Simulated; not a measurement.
# K2PtS2, HSE06: a self-consistent calculation at fixed positions

Program: an electronic-structure code (development build), plane waves with its own PAW datasets. The cell is a known structure type with other elements put in, at an estimated volume, with no exact symmetry. It was generated, and needn't be a real material.

## Input

Lengths are in Å, energies in eV and positions fractional. Keys for the starting density, mixing and convergence are left out.

```yaml
crystal:
  lattice:
    - [-0.05024668, 0.00356209, 3.69649275]
    - [4.76722134, -3.5755393, 1.77915993]
    - [4.80338638, 3.55690221, -1.91030647]
  atoms:
    - { symbol: K, position: [0.537791, 0.667652, 0.71969] }
    - { symbol: K, position: [0.549305, 0.340585, 0.312714] }
    - { symbol: Pt, position: [0.047758, 0.984739, 0.005826] }
    - { symbol: S, position: [0.697251, 0.819992, 0.238362] }
    - { symbol: S, position: [0.364501, 0.209414, 0.805791] }
kpoints:
  mp_grid: { grid: [2, 1, 1], shift: [0, 0, 0] }
magnetization:
  spin_polarized: false
scf:
  occupations: { method: fermi_dirac }
hamiltonian:
  pseudopotentials: { kind: paw }
  xc: hse06
basis:
  ecutwfc: 420
```

## Result

The hybrid ran on the mesh above. Its free energy and density were then corrected to a 6×3×3 mesh, by adding the change that a PBE run showed between the two meshes.

- Free energy: -17412.4375 eV per cell, -3482.4875 eV per atom (its zero depends on the PAW datasets)
- Valence electrons: 48
- k-points at the start of the run: 2
- Spin: not polarised

Electrons near each atom are the smooth valence density's integral over a sphere (radii in Å: K 1.40, Pt 1.40, S 1.32). The spheres may overlap, only waves up to 11 Å⁻¹ are summed, and the values aren't ionic charges.

| Atom | Electrons |
|---|---|
| K 1 | 7.84 |
| K 2 | 7.84 |
| Pt 3 | 17.21 |
| S 4 | 5.52 |
| S 5 | 5.44 |

Long-wave Fourier components of the smooth valence density, as the integral over the cell of the density times exp(-iG·r), in electrons:

| h k l | d, Å | Re | Im |
|---|---|---|---|
| 0 1 0 | 5.731 | 11.2 | 1.38 |
| 0 0 1 | 5.710 | 13.3 | -0.41 |
| 0 1 1 | 4.784 | 14.0 | 0.05 |
| 0 1 -1 | 3.568 | 17.7 | 2.24 |
| 1 0 -1 | 3.479 | 8.29 | -3.39 |
| 1 1 0 | 3.416 | 11.6 | -2.41 |
| 1 0 0 | 3.284 | -2.19 | 0.04 |
| 1 1 -1 | 3.279 | 1.30 | 0.12 |
| 0 2 1 | 2.916 | 21.8 | -0.57 |
| 0 1 2 | 2.908 | 19.3 | -1.95 |
| 0 2 0 | 2.865 | 2.00 | 2.87 |
| 0 0 2 | 2.855 | -1.77 | 2.07 |
| 1 -1 -1 | 2.741 | 13.1 | -4.57 |
| 1 0 -2 | 2.733 | 18.1 | -2.77 |

This state isn't known to be the ground state.
